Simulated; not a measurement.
# Lu3O3, PBE: a self-consistent calculation at fixed positions

Program: an electronic-structure code (development build), plane waves with its own PAW datasets. The cell is a known structure type with other elements put in, then strained and with its atoms displaced. It was generated, and needn't be a real material.

## Input

Lengths are in Å, energies in eV and positions fractional. Keys for the starting density, mixing and convergence are left out.

```yaml
crystal:
  lattice:
    - [4.63103, 0.095729, -0.078085]
    - [0.095729, 4.786807, 0.011118]
    - [-0.078085, 0.011118, 4.643638]
  atoms:
    - { symbol: Lu, position: [0.503747, 0.518847, 0.005015] }
    - { symbol: Lu, position: [0.004651, 0.487548, 0.489242] }
    - { symbol: Lu, position: [0.506328, 0.011257, 0.490221] }
    - { symbol: O, position: [0.497445, 0.995446, 0.978257] }
    - { symbol: O, position: [0.995932, 0.515739, 0.998683] }
    - { symbol: O, position: [0.00638, 0.001226, 0.500371] }
kpoints:
  mp_grid: { grid: [4, 4, 4], shift: [0.0, 0.5, 0.5] }
magnetization:
  spin_polarized: false
scf:
  occupations: { method: fermi_dirac }
  lower_state_search: "off"
hamiltonian:
  pseudopotentials: { kind: paw }
  xc: pbe
basis:
  ecutwfc: 420
```

## Result

- Free energy: -45906.4191 eV per cell, -7651.0699 eV per atom (its zero depends on the PAW datasets)
- Energy extrapolated to zero smearing: -45906.3491 eV per cell
- Valence electrons: 93
- k-points at the start of the run: 32
- Spin: not polarised

Electrons near each atom are the smooth valence density's integral over a sphere (radii in Å: Lu 1.40, O 0.95). The spheres may overlap, only waves up to 11 Å⁻¹ are summed, and the values aren't ionic charges.

| Atom | Electrons |
|---|---|
| Lu 1 | 22.97 |
| Lu 2 | 22.96 |
| Lu 3 | 22.98 |
| O 4 | 5.62 |
| O 5 | 5.64 |
| O 6 | 5.62 |

Long-wave Fourier components of the smooth valence density, as the integral over the cell of the density times exp(-iG·r), in electrons:

| h k l | d, Å | Re | Im |
|---|---|---|---|
| 0 1 0 | 4.784 | -15.3 | 0.01 |
| 0 0 1 | 4.642 | -15.3 | -2.55 |
| 1 0 0 | 4.626 | -15.3 | 0.54 |
| 1 1 0 | 3.395 | -23.1 | -1.58 |
| 0 1 1 | 3.341 | -22.9 | 6.87 |
| 1 0 -1 | 3.333 | -22.8 | 0.61 |
| 0 1 -1 | 3.322 | -22.5 | 4.17 |
| 1 -1 0 | 3.260 | -22.4 | 2.38 |
| 1 0 1 | 3.223 | -22.2 | 0.34 |
| 1 1 -1 | 2.768 | 36.0 | -3.98 |
| 1 1 1 | 2.714 | 35.6 | -1.99 |
| 1 -1 -1 | 2.703 | 35.4 | -0.98 |
| 1 -1 1 | 2.634 | 35.1 | 0.93 |
| 0 2 0 | 2.392 | 55.0 | -3.80 |

This state isn't known to be the ground state.
